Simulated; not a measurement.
# Tl4Hg2S4, r2SCAN: a self-consistent calculation at fixed positions

Program: an electronic-structure code (development build), plane waves with its own PAW datasets. The cell is a known structure type with other elements put in, at an estimated volume. It was generated, and needn't be a real material.

## Input

Lengths are in Å, energies in eV and positions fractional. Keys for the starting density, mixing and convergence are left out.

```yaml
crystal:
  lattice:
    - [4.231865, 0.0, 0.0]
    - [0.0, 8.386414, 0.0]
    - [-2.029638, 0.0, 6.58927]
  atoms:
    - { symbol: Tl, position: [0.6297, 0.1511, 0.4081] }
    - { symbol: Tl, position: [0.3703, 0.6511, 0.0919] }
    - { symbol: Tl, position: [0.3703, 0.8489, 0.5919] }
    - { symbol: Tl, position: [0.6297, 0.3489, 0.9081] }
    - { symbol: Hg, position: [0.0, 0.0, 0.0] }
    - { symbol: Hg, position: [0.0, 0.5, 0.5] }
    - { symbol: S, position: [0.2014, 0.3705, 0.2338] }
    - { symbol: S, position: [0.7986, 0.8705, 0.2662] }
    - { symbol: S, position: [0.7986, 0.6295, 0.7662] }
    - { symbol: S, position: [0.2014, 0.1295, 0.7338] }
kpoints:
  mp_grid: { grid: [5, 2, 3], shift: [0.5, 0.5, 0.0] }
magnetization:
  spin_polarized: false
scf:
  occupations: { method: cold, width: 0.2208 }
  lower_state_search: "off"
hamiltonian:
  pseudopotentials: { kind: paw }
  xc: r2scan
basis:
  ecutwfc: 500
```

## Result

- Free energy: -77112.5602 eV per cell, -7711.2560 eV per atom (its zero depends on the PAW datasets)
- Energy extrapolated to zero smearing: -77112.5445 eV per cell
- Valence electrons: 116
- k-points at the start of the run: 8
- Spin: not polarised

Electrons near each atom are the smooth valence density's integral over a sphere (radii in Å: Tl 1.40, Hg 1.40, S 1.32). The spheres may overlap, only waves up to 11 Å⁻¹ are summed, and the values aren't ionic charges.

| Atom | Electrons |
|---|---|
| Tl 1 | 11.33 |
| Tl 2 | 11.33 |
| Tl 3 | 11.33 |
| Tl 4 | 11.33 |
| Hg 5 | 18.57 |
| Hg 6 | 18.57 |
| S 7 | 5.33 |
| S 8 | 5.33 |
| S 9 | 5.33 |
| S 10 | 5.33 |

Long-wave Fourier components of the smooth valence density, as its integral over the cell times exp(-iG·r), in electrons:

| h k l | d, Å | Re | Im |
|---|---|---|---|
| 0 1 1 | 5.181 | 12.3 | 0.00 |
| 0 1 -1 | 5.181 | 12.3 | 0.00 |
| 0 2 0 | 4.193 | 18.2 | 0.00 |
| 1 0 0 | 4.044 | 10.5 | 0.00 |
| 1 1 0 | 3.643 | 9.95 | 0.00 |
| 1 -1 0 | 3.643 | -9.95 | 0.00 |
| 1 1 -1 | 3.620 | 22.7 | 0.00 |
| 1 -1 -1 | 3.620 | 22.7 | 0.00 |
| 0 2 1 | 3.538 | -3.33 | 0.00 |
| 0 2 -1 | 3.538 | 3.33 | 0.00 |
| 0 0 2 | 3.295 | 27.2 | 0.00 |
| 0 1 2 | 3.067 | 19.6 | 0.00 |
| 0 1 -2 | 3.067 | -19.6 | 0.00 |
| 1 0 -2 | 3.028 | 34.8 | 0.00 |

This state isn't known to be the ground state.
